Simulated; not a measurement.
# O2SeSm2, BLYP: a self-consistent calculation at fixed positions

Program: an electronic-structure code (development build), plane waves with its own PAW datasets. The cell is strained, with displaced atoms. It was generated, and needn't be a real material.

## Input

Lengths are in Å, energies in eV and positions fractional. Keys for the starting density, mixing and convergence are left out.

```yaml
crystal:
  lattice:
    - [3.813905, -0.004949, 0.000549]
    - [-1.911238, 3.307892, 0.003608]
    - [0.000968, 0.007913, 6.712568]
  atoms:
    - { symbol: O, position: [0.342491, 0.678337, 0.630536] }
    - { symbol: O, position: [0.685392, 0.334814, 0.373994] }
    - { symbol: Se, position: [0.993949, 0.986741, 0.00177] }
    - { symbol: Sm, position: [0.364774, 0.65554, 0.305369], spin: 5.0 }
    - { symbol: Sm, position: [0.672132, 0.358584, 0.718144], spin: 5.0 }
kpoints:
  mp_grid: { grid: [6, 5, 3], shift: [0.5, 0.5, 0.0] }
magnetization:
  spin_polarized: true
  magnetic_field: -163.43
scf:
  occupations: { method: fermi_dirac }
hamiltonian:
  pseudopotentials: { kind: paw }
  xc: blyp
basis:
  ecutwfc: 420
```

## Result

- Free energy: -23157.5996 eV per cell, -4631.5199 eV per atom (its zero depends on the PAW datasets)
- Energy extrapolated to zero smearing: -23157.4445 eV per cell
- Valence electrons: 60
- k-points at the start of the run: 45
- Spin: collinear
- Total spin moment of the cell: about -10.0 μB

Electrons near each atom are the smooth valence density's integral over a sphere (radii in Å: O 0.95, Se 1.40, Sm 1.40). The spheres may overlap, only waves up to 11 Å⁻¹ are summed, and the values aren't ionic charges. The spin moments are the program's own, from other spheres that don't overlap.

| Atom | Electrons | Spin moment, μB |
|---|---|---|
| O 1 | 5.78 | 0.09 |
| O 2 | 5.77 | 0.08 |
| Se 3 | 15.28 | 0.17 |
| Sm 4 | 13.95 | -4.87 |
| Sm 5 | 13.90 | -4.93 |

Long-wave Fourier components of the smooth valence density, as its integral over the cell times exp(-iG·r), in electrons:

| h k l | d, Å | Re | Im |
|---|---|---|---|
| 0 0 1 | 6.713 | -0.56 | 0.49 |
| 0 0 2 | 3.356 | -4.89 | 2.18 |
| 1 -1 0 | 3.307 | 0.13 | 0.15 |
| 0 1 0 | 3.305 | -4.31 | 1.65 |
| 1 0 0 | 3.300 | -3.71 | 2.10 |
| 0 1 1 | 2.968 | 24.1 | -0.94 |
| 1 -1 -1 | 2.968 | 5.69 | -0.70 |
| 1 -1 1 | 2.966 | 26.0 | -2.98 |
| 1 0 1 | 2.963 | 8.86 | 1.47 |
| 0 1 -1 | 2.963 | 9.11 | 0.48 |
| 1 0 -1 | 2.960 | 24.4 | 0.05 |
| 0 1 2 | 2.358 | 16.9 | -0.11 |
| 1 -1 -2 | 2.357 | 13.1 | 0.66 |
| 1 0 2 | 2.355 | 14.3 | -2.22 |

This state isn't known to be the ground state. An open f shell has many self-consistent states, and a run often ends in a higher one.
